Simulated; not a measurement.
# Bi2Se2S, r2SCAN: a self-consistent calculation at fixed positions

Program: an electronic-structure code (development build), plane waves with its own PAW datasets. The cell is a known structure type with other elements put in, at an estimated volume. It was generated, and needn't be a real material.

## Input

Lengths are in Å, energies in eV and positions fractional. Keys for the starting density, mixing and convergence are left out.

```yaml
crystal:
  lattice:
    - [4.091691, 0.0, 0.0]
    - [-2.045845, 3.543513, 0.0]
    - [-2.045845, 1.181171, 9.555426]
  atoms:
    - { symbol: Bi, position: [0.10902, 0.89098, 0.32706] }
    - { symbol: Bi, position: [0.89098, 0.10902, 0.67294] }
    - { symbol: Se, position: [0.71648, 0.28352, 0.14944] }
    - { symbol: Se, position: [0.28352, 0.71648, 0.85056] }
    - { symbol: S, position: [0.5, 0.5, 0.5] }
kpoints:
  mp_grid: { grid: [5, 5, 2], shift: [0.0, 0.0, 0.5] }
magnetization:
  spin_polarized: false
scf:
  occupations: { method: fermi_dirac, width: 0.0199 }
  lower_state_search: "off"
hamiltonian:
  pseudopotentials: { kind: paw }
  xc: r2scan
basis:
  ecutwfc: 500
```

## Result

- Free energy: -36686.1060 eV per cell, -7337.2212 eV per atom (its zero depends on the PAW datasets)
- Energy extrapolated to zero smearing: -36686.1060 eV per cell
- Valence electrons: 68
- k-points at the start of the run: 15
- Spin: not polarised

Electrons near each atom are the smooth valence density's integral over a sphere (radii in Å: Bi 1.40, Se 1.40, S 1.32). The spheres may overlap, only waves up to 11 Å⁻¹ are summed, and the values aren't ionic charges.

| Atom | Electrons |
|---|---|
| Bi 1 | 12.64 |
| Bi 2 | 12.64 |
| Se 3 | 14.88 |
| Se 4 | 14.88 |
| S 5 | 5.35 |

Long-wave Fourier components of the smooth valence density, as its integral over the cell times exp(-iG·r), in electrons:

| h k l | d, Å | Re | Im |
|---|---|---|---|
| 0 0 1 | 9.555 | -0.27 | 0.00 |
| 0 0 2 | 4.778 | -16.5 | 0.00 |
| 0 1 0 | 3.517 | 5.77 | 0.00 |
| 1 -1 -1 | 3.517 | 5.77 | 0.00 |
| 1 0 0 | 3.517 | 5.77 | 0.00 |
| 0 1 1 | 3.440 | -14.8 | 0.00 |
| 1 -1 0 | 3.440 | -14.8 | 0.00 |
| 1 0 -1 | 3.440 | -14.8 | 0.00 |
| 0 0 3 | 3.185 | -7.81 | 0.00 |
| 0 1 -1 | 3.176 | 2.67 | 0.00 |
| 1 -1 -2 | 3.176 | 2.67 | 0.00 |
| 1 0 1 | 3.176 | 2.67 | 0.00 |
| 0 1 2 | 3.014 | -36.7 | 0.00 |
| 1 -1 1 | 3.014 | -36.7 | 0.00 |

This state isn't known to be the ground state.
